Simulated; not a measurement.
# H4O4Pb4Br4, PBE: a self-consistent calculation at fixed positions

Program: an electronic-structure code (development build), plane waves with its own PAW datasets. The cell is strained, with displaced atoms. It was generated, and needn't be a real material.

## Input

Lengths are in Å, energies in eV and positions fractional. Keys for the starting density, mixing and convergence are left out.

```yaml
crystal:
  lattice:
    - [7.286304, 0.00178, 0.009658]
    - [0.000984, 4.035723, 0.004214]
    - [0.013096, 0.010331, 9.92317]
  atoms:
    - { symbol: H, position: [0.291725, 0.245108, 0.38527] }
    - { symbol: H, position: [0.210743, 0.746384, 0.887374] }
    - { symbol: H, position: [0.79868, 0.247605, 0.114565] }
    - { symbol: H, position: [0.699487, 0.752705, 0.611994] }
    - { symbol: O, position: [0.388725, 0.247452, 0.463056] }
    - { symbol: O, position: [0.113636, 0.778283, 0.969626] }
    - { symbol: O, position: [0.872128, 0.238003, 0.03704] }
    - { symbol: O, position: [0.620113, 0.731935, 0.543163] }
    - { symbol: Pb, position: [0.187002, 0.252082, 0.079896] }
    - { symbol: Pb, position: [0.308026, 0.740778, 0.577524] }
    - { symbol: Pb, position: [0.698985, 0.256954, 0.424415] }
    - { symbol: Pb, position: [0.79837, 0.756776, 0.913054] }
    - { symbol: Br, position: [0.045613, 0.749414, 0.330912] }
    - { symbol: Br, position: [0.428883, 0.281673, 0.830798] }
    - { symbol: Br, position: [0.554707, 0.764561, 0.180519] }
    - { symbol: Br, position: [0.954897, 0.224894, 0.675297] }
kpoints:
  mp_grid: { grid: [3, 5, 2], shift: [0.0, 0.0, 0.5] }
magnetization:
  spin_polarized: false
scf:
  occupations: { method: fermi_dirac }
  lower_state_search: "off"
hamiltonian:
  pseudopotentials: { kind: paw }
  xc: pbe
basis:
  ecutwfc: 420
```

## Result

- Free energy: -61097.5041 eV per cell, -3818.5940 eV per atom (its zero depends on the PAW datasets)
- Energy extrapolated to zero smearing: -61097.5041 eV per cell
- Valence electrons: 112
- k-points at the start of the run: 15
- Spin: not polarised

Electrons near each atom are the smooth valence density's integral over a sphere (radii in Å: H 0.66, O 0.95, Pb 1.40, Br 1.40). The spheres may overlap, only waves up to 11 Å⁻¹ are summed, and the values aren't ionic charges.

| Atom | Electrons |
|---|---|
| H 1 | 0.86 |
| H 2 | 0.79 |
| H 3 | 1.14 |
| H 4 | 1.25 |
| O 5 | 5.78 |
| O 6 | 5.75 |
| O 7 | 5.87 |
| O 8 | 5.92 |
| Pb 9 | 11.90 |
| Pb 10 | 11.89 |
| Pb 11 | 11.89 |
| Pb 12 | 11.84 |
| Br 13 | 6.07 |
| Br 14 | 6.08 |
| Br 15 | 6.06 |
| Br 16 | 6.07 |

Long-wave Fourier components of the smooth valence density, as its integral over the cell times exp(-iG·r), in electrons:

| h k l | d, Å | Re | Im |
|---|---|---|---|
| 0 0 1 | 9.923 | -0.63 | 0.47 |
| 1 0 0 | 7.286 | 0.35 | 0.55 |
| 1 0 1 | 5.880 | 20.6 | -0.71 |
| 1 0 -1 | 5.866 | 20.4 | 0.03 |
| 0 0 2 | 4.962 | 30.9 | 0.13 |
| 1 0 2 | 4.106 | -17.2 | -0.21 |
| 1 0 -2 | 4.096 | 16.7 | 0.16 |
| 0 1 0 | 4.036 | 0.34 | 0.02 |
| 0 1 1 | 3.741 | -7.31 | -0.91 |
| 0 1 -1 | 3.736 | 11.6 | -0.15 |
| 2 0 0 | 3.643 | -15.6 | -0.12 |
| 1 1 0 | 3.531 | 2.01 | -0.44 |
| 1 -1 0 | 3.530 | 3.02 | 1.35 |
| 2 0 1 | 3.423 | -13.6 | -2.04 |

This state isn't known to be the ground state.
